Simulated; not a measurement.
# Ir2CB2Ce, PBE: a self-consistent calculation at fixed positions

Program: an electronic-structure code (development build), plane waves with its own PAW datasets. The cell is strained, with displaced atoms. It was generated, and needn't be a real material.

## Input

Lengths are in Å, energies in eV and positions fractional. Keys for the starting density, mixing and convergence are left out.

```yaml
crystal:
  lattice:
    - [-0.003366, 3.935704, -0.001898]
    - [3.937408, -0.003366, -0.001214]
    - [1.968654, 1.968722, -5.296941]
  atoms:
    - { symbol: Ir, position: [0.74162, 0.22809, 0.517081] }
    - { symbol: Ir, position: [0.223058, 0.72984, 0.50539] }
    - { symbol: C, position: [0.00131, 0.016676, 0.010665] }
    - { symbol: B, position: [0.155979, 0.135415, 0.705489] }
    - { symbol: B, position: [0.858707, 0.865268, 0.27662] }
    - { symbol: Ce, position: [0.525664, 0.503192, 0.982633] }
kpoints:
  mp_grid: { grid: [5, 5, 4], shift: [0.0, 0.0, 0.5] }
magnetization:
  spin_polarized: false
scf:
  occupations: { method: fermi_dirac }
  lower_state_search: "off"
hamiltonian:
  pseudopotentials: { kind: paw }
  xc: pbe
basis:
  ecutwfc: 420
```

## Result

- Free energy: -31012.0814 eV per cell, -5168.6802 eV per atom (its zero depends on the PAW datasets)
- Energy extrapolated to zero smearing: -31012.0024 eV per cell
- Valence electrons: 56
- k-points at the start of the run: 50
- Spin: not polarised

Electrons near each atom are the smooth valence density's integral over a sphere (radii in Å: Ir 1.40, C 1.06, B 1.15, Ce 1.40). The spheres may overlap, only waves up to 11 Å⁻¹ are summed, and the values aren't ionic charges.

| Atom | Electrons |
|---|---|
| Ir 1 | 16.18 |
| Ir 2 | 16.17 |
| C 3 | 4.13 |
| B 4 | 3.27 |
| B 5 | 3.44 |
| Ce 6 | 9.28 |

Long-wave Fourier components of the smooth valence density, as its integral over the cell times exp(-iG·r), in electrons:

| h k l | d, Å | Re | Im |
|---|---|---|---|
| 0 0 1 | 5.295 | -17.4 | 2.67 |
| 0 1 1 | 3.691 | -0.46 | -0.91 |
| 1 0 1 | 3.690 | -3.18 | 0.03 |
| 0 1 0 | 3.690 | -0.78 | -0.16 |
| 1 0 0 | 3.688 | 0.31 | 1.04 |
| 1 -1 0 | 2.786 | -9.82 | -0.08 |
| 1 1 1 | 2.781 | -9.48 | -3.86 |
| 0 0 2 | 2.648 | 20.6 | -2.25 |
| 0 1 2 | 2.629 | -4.53 | -1.46 |
| 1 0 2 | 2.629 | -1.05 | -0.74 |
| 0 1 -1 | 2.628 | -3.96 | 0.37 |
| 1 0 -1 | 2.627 | -3.58 | 1.24 |
| 1 -1 1 | 2.466 | 20.3 | -1.52 |
| 1 -1 -1 | 2.465 | 20.0 | 0.46 |

This state isn't known to be the ground state.
